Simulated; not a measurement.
# Sm2P2, PBEsol +U: a self-consistent calculation at fixed positions

Program: an electronic-structure code (development build), plane waves with its own PAW datasets. The cell is a known structure type with other elements put in, at an estimated volume. It was generated, and needn't be a real material.

## Input

Lengths are in Å, energies in eV and positions fractional. Keys for the starting density, mixing and convergence are left out.

```yaml
crystal:
  lattice:
    - [5.65967832, 2.82983916, 2.82983916]
    - [2.82983916, 5.65967832, 2.82983916]
    - [2.82983916, 2.82983916, 5.65967832]
  atoms:
    - { symbol: Sm, position: [0.0, 0.0, 0.0], spin: 5.0 }
    - { symbol: Sm, position: [0.5, 0.5, 0.5], spin: -5.0 }
    - { symbol: P, position: [0.25, 0.25, 0.25] }
    - { symbol: P, position: [0.75, 0.75, 0.75] }
kpoints:
  mp_grid: { grid: [5, 5, 5], shift: [0.0, 0.0, 0.0] }
magnetization:
  spin_polarized: true
scf:
  occupations: { method: fermi_dirac, width: 0.0402 }
hamiltonian:
  pseudopotentials: { kind: paw }
  xc: pbesol
  hubbard:
    projectors: all-electron-ortho-atomic
    sites: [{ species: Sm, l: f, u_eff: 3.12 }]
basis:
  ecutwfc: 420
```

## Result

- Free energy: -17773.2722 eV per cell, -4443.3180 eV per atom (its zero depends on the PAW datasets)
- Energy extrapolated to zero smearing: -17773.2670 eV per cell
- Valence electrons: 42
- k-points at the start of the run: 63 (the crystal's symmetry wasn't imposed)
- Spin: collinear
- Total spin moment of the cell: about 0.0 μB

Electrons near each atom are the smooth valence density's integral over a sphere (radii in Å: Sm 1.40, P 1.39). The spheres may overlap, only waves up to 11 Å⁻¹ are summed, and the values aren't ionic charges. The spin moments are the program's own, from other spheres that don't overlap.

| Atom | Electrons | Spin moment, μB |
|---|---|---|
| Sm 1 | 13.73 | 5.15 |
| Sm 2 | 13.73 | -5.15 |
| P 3 | 4.63 | 0.00 |
| P 4 | 4.63 | 0.00 |

Long-wave Fourier components of the smooth valence density, as its integral over the cell times exp(-iG·r), in electrons:

| h k l | d, Å | Re | Im |
|---|---|---|---|
| 1 0 1 | 3.268 | 14.3 | 0.00 |
| 1 1 0 | 3.268 | 14.3 | 0.00 |
| 2 2 2 | 3.268 | 14.3 | 0.00 |
| 0 1 1 | 3.268 | 14.3 | 0.00 |
| 2 1 1 | 2.830 | 19.4 | 0.00 |
| 1 1 2 | 2.830 | 19.4 | 0.00 |
| 1 2 1 | 2.830 | 19.4 | 0.00 |
| 3 2 3 | 2.001 | 10.7 | 0.00 |
| 3 3 2 | 2.001 | 10.7 | 0.00 |
| 1 0 -1 | 2.001 | 10.7 | 0.00 |
| 1 -1 0 | 2.001 | 10.7 | 0.00 |
| 0 1 -1 | 2.001 | 10.7 | 0.00 |
| 2 3 3 | 2.001 | 10.7 | 0.00 |
| 4 3 3 | 1.706 | 7.49 | 0.00 |

This state isn't known to be the ground state. An open f shell has many self-consistent states, and a run often ends in a higher one.
